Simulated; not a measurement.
# SiCs2F6, r2SCAN: a self-consistent calculation at fixed positions

Program: an electronic-structure code (development build), plane waves with its own PAW datasets. The cell is strained, with displaced atoms. It was generated, and needn't be a real material.

## Input

Lengths are in Å, energies in eV and positions fractional. Keys for the starting density, mixing and convergence are left out.

```yaml
crystal:
  lattice:
    - [-0.003757, 4.510509, 4.506988]
    - [4.475268, -0.0011, 4.50433]
    - [4.474263, 4.506846, -9.4e-05]
  atoms:
    - { symbol: Si, position: [0.008461, 0.001102, 0.993911] }
    - { symbol: Cs, position: [0.242634, 0.253228, 0.239065] }
    - { symbol: Cs, position: [0.745204, 0.76401, 0.758599] }
    - { symbol: F, position: [0.822717, 0.208277, 0.186319] }
    - { symbol: F, position: [0.210602, 0.795014, 0.216921] }
    - { symbol: F, position: [0.209955, 0.803533, 0.791167] }
    - { symbol: F, position: [0.7823, 0.219484, 0.800126] }
    - { symbol: F, position: [0.201238, 0.22572, 0.765994] }
    - { symbol: F, position: [0.785987, 0.775925, 0.232361] }
kpoints:
  mp_grid: { grid: [4, 4, 4], shift: [0.5, 0.5, 0.5] }
magnetization:
  spin_polarized: false
scf:
  occupations: { method: cold, width: 0.1355 }
  lower_state_search: "off"
hamiltonian:
  pseudopotentials: { kind: paw }
  xc: r2scan
basis:
  ecutwfc: 500
```

## Result

- Free energy: -16880.6657 eV per cell, -1875.6295 eV per atom (its zero depends on the PAW datasets)
- Energy extrapolated to zero smearing: -16880.6657 eV per cell
- Valence electrons: 64
- k-points at the start of the run: 32
- Spin: not polarised

Electrons near each atom are the smooth valence density's integral over a sphere (radii in Å: Si 1.40, Cs 1.40, F 0.96). The spheres may overlap, only waves up to 11 Å⁻¹ are summed, and the values aren't ionic charges.

| Atom | Electrons |
|---|---|
| Si 1 | 4.60 |
| Cs 2 | 6.69 |
| Cs 3 | 6.69 |
| F 4 | 6.75 |
| F 5 | 6.71 |
| F 6 | 6.74 |
| F 7 | 6.72 |
| F 8 | 6.72 |
| F 9 | 6.68 |

Long-wave Fourier components of the smooth valence density, as the integral over the cell of the density times exp(-iG·r), in electrons:

| h k l | d, Å | Re | Im |
|---|---|---|---|
| 1 0 0 | 5.197 | 13.1 | -0.34 |
| 0 1 0 | 5.193 | 11.5 | -0.34 |
| 0 0 1 | 5.191 | 11.9 | 0.18 |
| 1 1 1 | 5.191 | 11.8 | -0.37 |
| 1 0 1 | 4.509 | 5.28 | 0.01 |
| 1 1 0 | 4.506 | 4.90 | -2.42 |
| 0 1 1 | 4.477 | 6.49 | -1.07 |
| 2 1 1 | 3.188 | -0.82 | -2.02 |
| 0 1 -1 | 3.186 | -2.10 | -1.66 |
| 1 -1 0 | 3.179 | -0.27 | 1.00 |
| 1 0 -1 | 3.177 | -0.35 | 2.12 |
| 1 1 2 | 3.175 | -0.57 | 1.77 |
| 1 2 1 | 3.175 | -0.79 | -1.19 |
| 2 0 1 | 2.719 | 1.44 | -0.16 |

This state isn't known to be the ground state.
